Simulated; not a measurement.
# Sm3Ge4Li4, r2SCAN: a self-consistent calculation at fixed positions

Program: an electronic-structure code (development build), plane waves with its own PAW datasets. The cell is strained, with displaced atoms. It was generated, and needn't be a real material.

## Input

Lengths are in Å, energies in eV and positions fractional. Keys for the starting density, mixing and convergence are left out.

```yaml
crystal:
  lattice:
    - [0.074366, 6.548846, -0.042457]
    - [4.246009, 0.047959, 0.016174]
    - [2.133314, 3.343896, -6.97627]
  atoms:
    - { symbol: Sm, position: [0.010443, 0.994093, 0.00682] }
    - { symbol: Sm, position: [0.385273, 0.889287, 0.243913] }
    - { symbol: Sm, position: [0.620301, 0.12444, 0.745607] }
    - { symbol: Ge, position: [0.672657, 0.499394, 0.015283] }
    - { symbol: Ge, position: [0.319154, 0.485901, 0.002816] }
    - { symbol: Ge, position: [0.208789, 0.204072, 0.566836] }
    - { symbol: Ge, position: [0.782993, 0.779039, 0.432151] }
    - { symbol: Li, position: [0.654401, 0.344392, 0.34062] }
    - { symbol: Li, position: [0.005477, 0.36042, 0.350163] }
    - { symbol: Li, position: [0.348644, 0.652031, 0.663401] }
    - { symbol: Li, position: [0.99683, 0.66699, 0.669698] }
kpoints:
  mp_grid: { grid: [3, 5, 3], shift: [0.0, 0.5, 0.0] }
magnetization:
  spin_polarized: false
scf:
  occupations: { method: fermi_dirac }
  lower_state_search: standard
hamiltonian:
  pseudopotentials: { kind: paw }
  xc: r2scan
basis:
  ecutwfc: 500
```

## Result

- Free energy: -42797.7638 eV per cell, -3890.7058 eV per atom (its zero depends on the PAW datasets)
- Energy extrapolated to zero smearing: -42797.4678 eV per cell
- Valence electrons: 116
- k-points at the start of the run: 23
- Spin: not polarised

Electrons near each atom are the smooth valence density's integral over a sphere (radii in Å: Sm 1.40, Ge 1.40, Li 1.40). The spheres may overlap, only waves up to 11 Å⁻¹ are summed, and the values aren't ionic charges.

| Atom | Electrons |
|---|---|
| Sm 1 | 13.74 |
| Sm 2 | 13.77 |
| Sm 3 | 13.76 |
| Ge 4 | 13.32 |
| Ge 5 | 13.36 |
| Ge 6 | 13.10 |
| Ge 7 | 13.13 |
| Li 8 | 3.18 |
| Li 9 | 3.19 |
| Li 10 | 3.15 |
| Li 11 | 3.10 |

Long-wave Fourier components of the smooth valence density, as its integral over the cell times exp(-iG·r), in electrons:

| h k l | d, Å | Re | Im |
|---|---|---|---|
| 0 0 1 | 6.963 | 10.5 | -1.94 |
| 1 0 1 | 5.955 | -8.04 | -1.16 |
| 1 0 0 | 5.895 | -9.54 | -0.67 |
| 0 1 0 | 4.070 | 5.04 | -0.87 |
| 0 1 1 | 4.052 | 4.23 | 0.52 |
| 1 0 2 | 3.810 | 1.19 | -0.23 |
| 1 0 -1 | 3.763 | -3.36 | -2.26 |
| 1 1 1 | 3.599 | 15.6 | 2.00 |
| 1 -1 0 | 3.526 | 17.8 | -2.49 |
| 0 0 2 | 3.481 | 21.5 | -4.19 |
| 2 0 1 | 3.274 | 30.4 | -0.21 |
| 1 1 2 | 3.198 | 0.59 | -3.71 |
| 1 1 0 | 3.197 | -0.76 | -0.77 |
| 1 -1 1 | 3.163 | 1.06 | -1.43 |

This state isn't known to be the ground state.
